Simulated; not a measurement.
# NiGdC2, a composed functional: a self-consistent calculation at fixed positions

Program: an electronic-structure code (development build), plane waves with its own PAW datasets. The cell is a known structure type with other elements put in, then strained and with its atoms displaced. It was generated, and needn't be a real material.

## Input

Lengths are in Å, energies in eV and positions fractional. Keys for the starting density, mixing and convergence are left out.

```yaml
crystal:
  lattice:
    - [-3.578134, -0.035802, -0.006987]
    - [-0.016797, -2.315255, 3.122831]
    - [0.028701, 2.387588, 3.176786]
  atoms:
    - { symbol: Ni, position: [0.495067, 0.599558, 0.608942] }
    - { symbol: Gd, position: [0.007713, 0.003535, 0.002548] }
    - { symbol: C, position: [0.501305, 0.144018, 0.465769] }
    - { symbol: C, position: [0.509316, 0.451386, 0.15488] }
kpoints:
  mp_grid: { grid: [5, 5, 5], shift: [0.0, 0.5, 0.0] }
magnetization:
  spin_polarized: false
scf:
  occupations: { method: gaussian, width: 0.0398 }
  lower_state_search: "off"
hamiltonian:
  pseudopotentials: { kind: paw }
  xc: { exchange: b88, correlation: lyp }
basis:
  ecutwfc: 420
```

## Result

- Free energy: -15699.4671 eV per cell, -3924.8668 eV per atom (its zero depends on the PAW datasets)
- Energy extrapolated to zero smearing: -15699.4642 eV per cell
- Valence electrons: 44
- k-points at the start of the run: 63
- Spin: not polarised

Electrons near each atom are the smooth valence density's integral over a sphere (radii in Å: Ni 1.38, Gd 1.40, C 1.06). The spheres may overlap, only waves up to 11 Å⁻¹ are summed, and the values aren't ionic charges.

| Atom | Electrons |
|---|---|
| Ni 1 | 18.12 |
| Gd 2 | 15.91 |
| C 3 | 4.04 |
| C 4 | 4.01 |

Long-wave Fourier components of the smooth valence density, as the integral over the cell of the density times exp(-iG·r), in electrons:

| h k l | d, Å | Re | Im |
|---|---|---|---|
| 0 0 1 | 3.809 | -0.26 | 6.31 |
| 0 1 0 | 3.727 | -0.64 | 5.38 |
| 1 0 0 | 3.578 | -8.15 | -0.86 |
| 0 1 1 | 3.149 | 10.7 | -10.8 |
| 1 0 -1 | 2.632 | 19.6 | 6.03 |
| 1 1 0 | 2.598 | 20.3 | -5.70 |
| 1 0 1 | 2.585 | 20.0 | -6.18 |
| 1 -1 0 | 2.564 | 19.6 | 5.22 |
| 1 -1 -1 | 2.368 | 8.35 | -9.61 |
| 1 1 1 | 2.360 | 7.41 | 8.42 |
| 0 1 -1 | 2.351 | 18.7 | 0.53 |
| 1 1 -1 | 1.982 | -2.82 | -1.25 |
| 1 -1 1 | 1.947 | -3.04 | -0.07 |
| 0 1 2 | 1.933 | 11.5 | 9.57 |

This state isn't known to be the ground state. Spin polarisation was switched off, and a magnetic state may lie much lower.
